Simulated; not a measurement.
# La2CdGeTe4, PBE: a self-consistent calculation at fixed positions

Program: an electronic-structure code (development build), plane waves with its own PAW datasets. The cell is a known structure type with other elements put in, then strained and with its atoms displaced. It was generated, and needn't be a real material.

## Input

Lengths are in Å, energies in eV and positions fractional. Keys for the starting density, mixing and convergence are left out.

```yaml
crystal:
  lattice:
    - [-4.159537, 4.063438, 3.600126]
    - [4.1908, -3.969382, 3.526824]
    - [4.299366, 4.109211, -3.490329]
  atoms:
    - { symbol: La, position: [0.457861, 0.98018, 0.478583] }
    - { symbol: La, position: [0.029302, 0.504257, 0.499255] }
    - { symbol: Cd, position: [0.506067, 0.479376, 0.993254] }
    - { symbol: Ge, position: [0.991445, 0.005361, 0.992212] }
    - { symbol: Te, position: [0.39735, 0.410277, 0.38689] }
    - { symbol: Te, position: [0.550686, 0.930954, 0.991761] }
    - { symbol: Te, position: [0.044414, 0.04642, 0.623758] }
    - { symbol: Te, position: [0.911914, 0.566941, 0.969891] }
kpoints:
  mp_grid: { grid: [4, 4, 3], shift: [0.5, 0.0, 0.5] }
magnetization:
  spin_polarized: false
scf:
  occupations: { method: fermi_dirac }
  lower_state_search: "off"
hamiltonian:
  pseudopotentials: { kind: paw }
  xc: pbe
basis:
  ecutwfc: 420
```

## Result

- Free energy: -52974.7141 eV per cell, -6621.8393 eV per atom (its zero depends on the PAW datasets)
- Energy extrapolated to zero smearing: -52974.6305 eV per cell
- Valence electrons: 120
- k-points at the start of the run: 24
- Spin: not polarised

Electrons near each atom are the smooth valence density's integral over a sphere (radii in Å: La 1.40, Cd 1.40, Ge 1.40, Te 1.40). The spheres may overlap, only waves up to 11 Å⁻¹ are summed, and the values aren't ionic charges.

| Atom | Electrons |
|---|---|
| La 1 | 8.20 |
| La 2 | 8.22 |
| Cd 3 | 18.75 |
| Ge 4 | 12.75 |
| Te 5 | 14.16 |
| Te 6 | 14.12 |
| Te 7 | 14.16 |
| Te 8 | 14.18 |

Long-wave Fourier components of the smooth valence density, as its integral over the cell times exp(-iG·r), in electrons:

| h k l | d, Å | Re | Im |
|---|---|---|---|
| 0 0 1 | 5.985 | 21.0 | 4.20 |
| 1 -1 0 | 5.789 | 23.5 | -2.38 |
| 0 1 0 | 5.478 | -3.73 | -1.39 |
| 1 0 0 | 5.441 | -4.27 | -2.66 |
| 1 0 -1 | 5.435 | -3.48 | 6.25 |
| 0 1 -1 | 5.300 | -2.30 | 1.71 |
| 1 -1 -1 | 4.243 | 4.63 | -5.18 |
| 1 -1 1 | 4.084 | 8.28 | -3.21 |
| 1 1 -1 | 3.562 | -6.44 | -6.87 |
| 0 1 1 | 3.393 | -6.75 | 22.6 |
| 1 0 1 | 3.342 | -9.76 | 32.4 |
| 1 0 -2 | 3.338 | -7.78 | 23.4 |
| 2 -1 -1 | 3.301 | -0.52 | -22.3 |
| 1 -2 0 | 3.287 | -4.97 | 31.8 |

This state isn't known to be the ground state.
